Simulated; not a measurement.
# Tb2PdO4, PBE: a self-consistent calculation at fixed positions

Program: an electronic-structure code (development build), plane waves with its own PAW datasets. The cell is a known structure type with other elements put in, then strained and with its atoms displaced. It was generated, and needn't be a real material.

## Input

Lengths are in Å, energies in eV and positions fractional. Keys for the starting density, mixing and convergence are left out.

```yaml
crystal:
  lattice:
    - [-0.027249, 3.964226, -0.006921]
    - [3.980635, -0.027249, -0.009323]
    - [1.991092, 1.979177, -6.19291]
  atoms:
    - { symbol: Tb, position: [0.335533, 0.343204, 0.291202] }
    - { symbol: Tb, position: [0.649298, 0.662084, 0.69532] }
    - { symbol: Pd, position: [0.993143, 0.017954, 0.999039] }
    - { symbol: O, position: [0.46991, 0.001836, 0.997312] }
    - { symbol: O, position: [0.001619, 0.485816, 0.997517] }
    - { symbol: O, position: [0.712182, 0.266251, 0.510385] }
    - { symbol: O, position: [0.264664, 0.745344, 0.514988] }
kpoints:
  mp_grid: { grid: [5, 5, 3], shift: [0.5, 0.0, 0.0] }
magnetization:
  spin_polarized: false
scf:
  occupations: { method: fermi_dirac }
  lower_state_search: "off"
hamiltonian:
  pseudopotentials: { kind: paw }
  xc: pbe
basis:
  ecutwfc: 420
```

## Result

- Free energy: -29125.6325 eV per cell, -4160.8046 eV per atom (its zero depends on the PAW datasets)
- Energy extrapolated to zero smearing: -29124.8835 eV per cell
- Valence electrons: 80
- k-points at the start of the run: 38
- Spin: not polarised

Electrons near each atom are the smooth valence density's integral over a sphere (radii in Å: Tb 1.40, Pd 1.40, O 0.95). The spheres may overlap, only waves up to 11 Å⁻¹ are summed, and the values aren't ionic charges.

| Atom | Electrons |
|---|---|
| Tb 1 | 16.76 |
| Tb 2 | 16.89 |
| Pd 3 | 17.87 |
| O 4 | 5.69 |
| O 5 | 5.70 |
| O 6 | 5.63 |
| O 7 | 5.64 |

Long-wave Fourier components of the smooth valence density, as its integral over the cell times exp(-iG·r), in electrons:

| h k l | d, Å | Re | Im |
|---|---|---|---|
| 0 0 1 | 6.185 | 6.14 | 0.79 |
| 0 1 1 | 3.794 | -3.52 | -2.43 |
| 0 1 0 | 3.784 | -1.86 | -1.75 |
| 1 0 1 | 3.779 | -1.66 | -1.89 |
| 1 0 0 | 3.771 | -3.06 | -1.25 |
| 0 0 2 | 3.092 | 10.4 | -2.72 |
| 0 1 2 | 2.870 | 31.4 | -0.08 |
| 1 0 2 | 2.863 | 30.1 | 2.62 |
| 0 1 -1 | 2.857 | 33.2 | -2.98 |
| 1 0 -1 | 2.853 | 33.8 | -0.12 |
| 1 -1 0 | 2.828 | 16.1 | 1.80 |
| 1 1 1 | 2.790 | 15.7 | 0.06 |
| 1 -1 -1 | 2.573 | 4.17 | 2.63 |
| 1 -1 1 | 2.571 | 3.67 | 0.66 |

This state isn't known to be the ground state.
